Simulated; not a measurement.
# B2Rh3Ce, a composed functional: a self-consistent calculation at fixed positions

Program: an electronic-structure code (development build), plane waves with its own PAW datasets. The cell is strained, with displaced atoms. It was generated, and needn't be a real material.

## Input

Lengths are in Å, energies in eV and positions fractional. Keys for the starting density, mixing and convergence are left out.

```yaml
crystal:
  lattice:
    - [2.700566, 4.754829, 0.049531]
    - [-3.002714, 4.929274, -0.009347]
    - [0.033031, 0.013016, 3.19445]
  atoms:
    - { symbol: B, position: [0.32121, 0.333546, 0.933347] }
    - { symbol: B, position: [0.642817, 0.673711, 0.946547] }
    - { symbol: Rh, position: [0.506116, 0.507698, 0.460319] }
    - { symbol: Rh, position: [0.502541, 0.995879, 0.510285] }
    - { symbol: Rh, position: [0.991949, 0.513407, 0.512874] }
    - { symbol: Ce, position: [0.972867, 0.017341, 0.024524] }
kpoints:
  mp_grid: { grid: [2, 2, 4], shift: [0, 0, 0] }
magnetization:
  spin_polarized: false
scf:
  occupations: { method: fermi_dirac }
hamiltonian:
  pseudopotentials: { kind: paw }
  xc:
    exchange: pbe
    correlation: pbe
    exx: { coeff: 0.209, omega: 0.1 }
basis:
  ecutwfc: 420
```

## Result

The hybrid ran on the mesh above. Its free energy and density were then corrected to a 4×4×6 mesh, by adding the change that a PBE run showed between the two meshes.

- Free energy: -26106.9562 eV per cell, -4351.1594 eV per atom (its zero depends on the PAW datasets)
- Valence electrons: 69
- k-points at the start of the run: 12
- Spin: not polarised

Electrons near each atom are the smooth valence density's integral over a sphere (radii in Å: B 1.15, Rh 1.40, Ce 1.40). The spheres may overlap, only waves up to 11 Å⁻¹ are summed, and the values aren't ionic charges.

| Atom | Electrons |
|---|---|
| B 1 | 2.74 |
| B 2 | 2.88 |
| Rh 3 | 16.49 |
| Rh 4 | 16.44 |
| Rh 5 | 16.50 |
| Ce 6 | 9.23 |

Long-wave Fourier components of the smooth valence density, as its integral over the cell times exp(-iG·r), in electrons:

| h k l | d, Å | Re | Im |
|---|---|---|---|
| 0 1 0 | 5.045 | -8.28 | 1.43 |
| 1 1 0 | 4.835 | -8.34 | -0.60 |
| 1 0 0 | 4.779 | -8.56 | 2.57 |
| 0 0 1 | 3.194 | -25.8 | -0.73 |
| 1 2 0 | 2.883 | -3.92 | -0.17 |
| 1 -1 0 | 2.847 | -4.05 | 0.61 |
| 2 1 0 | 2.733 | -4.17 | 2.35 |
| 0 1 -1 | 2.716 | 12.0 | -3.13 |
| 1 0 1 | 2.683 | 12.0 | 1.08 |
| 0 1 1 | 2.682 | 11.8 | -0.56 |
| 1 1 1 | 2.676 | 12.2 | -4.11 |
| 1 1 -1 | 2.654 | 12.5 | 5.40 |
| 1 0 -1 | 2.629 | 11.2 | -2.05 |
| 0 2 0 | 2.522 | 28.9 | -2.56 |

This state isn't known to be the ground state.
